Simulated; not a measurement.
# Se6P2Cd2, a composed functional: a self-consistent calculation at fixed positions

Program: an electronic-structure code (development build), plane waves with its own PAW datasets. The cell is a known structure type with other elements put in, then strained and with its atoms displaced. It was generated, and needn't be a real material.

## Input

Lengths are in Å, energies in eV and positions fractional. Keys for the starting density, mixing and convergence are left out.

```yaml
crystal:
  lattice:
    - [6.514838, 0.003817, 0.0022]
    - [-3.175104, 5.695995, -0.004587]
    - [-2.006998, -2.04479, 6.844071]
  atoms:
    - { symbol: Se, position: [0.069264, 0.329168, 0.188714] }
    - { symbol: Se, position: [0.926995, 0.665534, 0.803894] }
    - { symbol: Se, position: [0.28966, 0.251883, 0.740157] }
    - { symbol: Se, position: [0.711735, 0.747135, 0.264657] }
    - { symbol: Se, position: [0.498424, 0.143602, 0.286136] }
    - { symbol: Se, position: [0.501077, 0.858218, 0.721817] }
    - { symbol: P, position: [0.453842, 0.437192, 0.331796] }
    - { symbol: P, position: [0.544138, 0.558062, 0.668737] }
    - { symbol: Cd, position: [0.885939, 0.250789, 0.66278] }
    - { symbol: Cd, position: [0.119913, 0.744081, 0.338651] }
kpoints:
  mp_grid: { grid: [4, 4, 3], shift: [0.0, 0.5, 0.0] }
magnetization:
  spin_polarized: false
scf:
  occupations: { method: gaussian, width: 0.116 }
  lower_state_search: "off"
hamiltonian:
  pseudopotentials: { kind: paw }
  xc:
    exchange: { pbe: { weight: 1.0, kappa: 0.867, mu: 0.1925 } }
    correlation: pbesol
basis:
  ecutwfc: 420
```

## Result

- Free energy: -50768.0099 eV per cell, -5076.8010 eV per atom (its zero depends on the PAW datasets)
- Energy extrapolated to zero smearing: -50768.0099 eV per cell
- Valence electrons: 146
- k-points at the start of the run: 24
- Spin: not polarised

Electrons near each atom are the smooth valence density's integral over a sphere (radii in Å: Se 1.40, P 1.39, Cd 1.40). The spheres may overlap, only waves up to 11 Å⁻¹ are summed, and the values aren't ionic charges.

| Atom | Electrons |
|---|---|
| Se 1 | 15.13 |
| Se 2 | 15.15 |
| Se 3 | 15.17 |
| Se 4 | 15.15 |
| Se 5 | 15.20 |
| Se 6 | 15.15 |
| P 7 | 5.36 |
| P 8 | 5.33 |
| Cd 9 | 18.68 |
| Cd 10 | 18.68 |

Long-wave Fourier components of the smooth valence density, as the integral over the cell of the density times exp(-iG·r), in electrons:

| h k l | d, Å | Re | Im |
|---|---|---|---|
| 0 0 1 | 6.843 | -20.8 | 0.51 |
| 1 -1 0 | 5.590 | -8.56 | 0.44 |
| 0 1 0 | 5.459 | -4.08 | -0.43 |
| 1 0 0 | 5.282 | 9.42 | -0.23 |
| 1 0 -1 | 5.229 | 10.7 | -0.41 |
| 0 1 -1 | 5.027 | -15.6 | -0.77 |
| 1 -1 -1 | 4.561 | 20.0 | 0.48 |
| 1 -1 1 | 4.130 | -0.72 | 0.99 |
| 0 1 1 | 3.773 | 5.10 | -0.27 |
| 1 0 1 | 3.585 | -1.32 | 0.02 |
| 1 0 -2 | 3.535 | -4.62 | 1.95 |
| 0 0 2 | 3.422 | -77.4 | 1.07 |
| 0 1 -2 | 3.366 | 32.1 | -0.74 |
| 1 1 -1 | 3.294 | -33.2 | -0.32 |

This state isn't known to be the ground state.
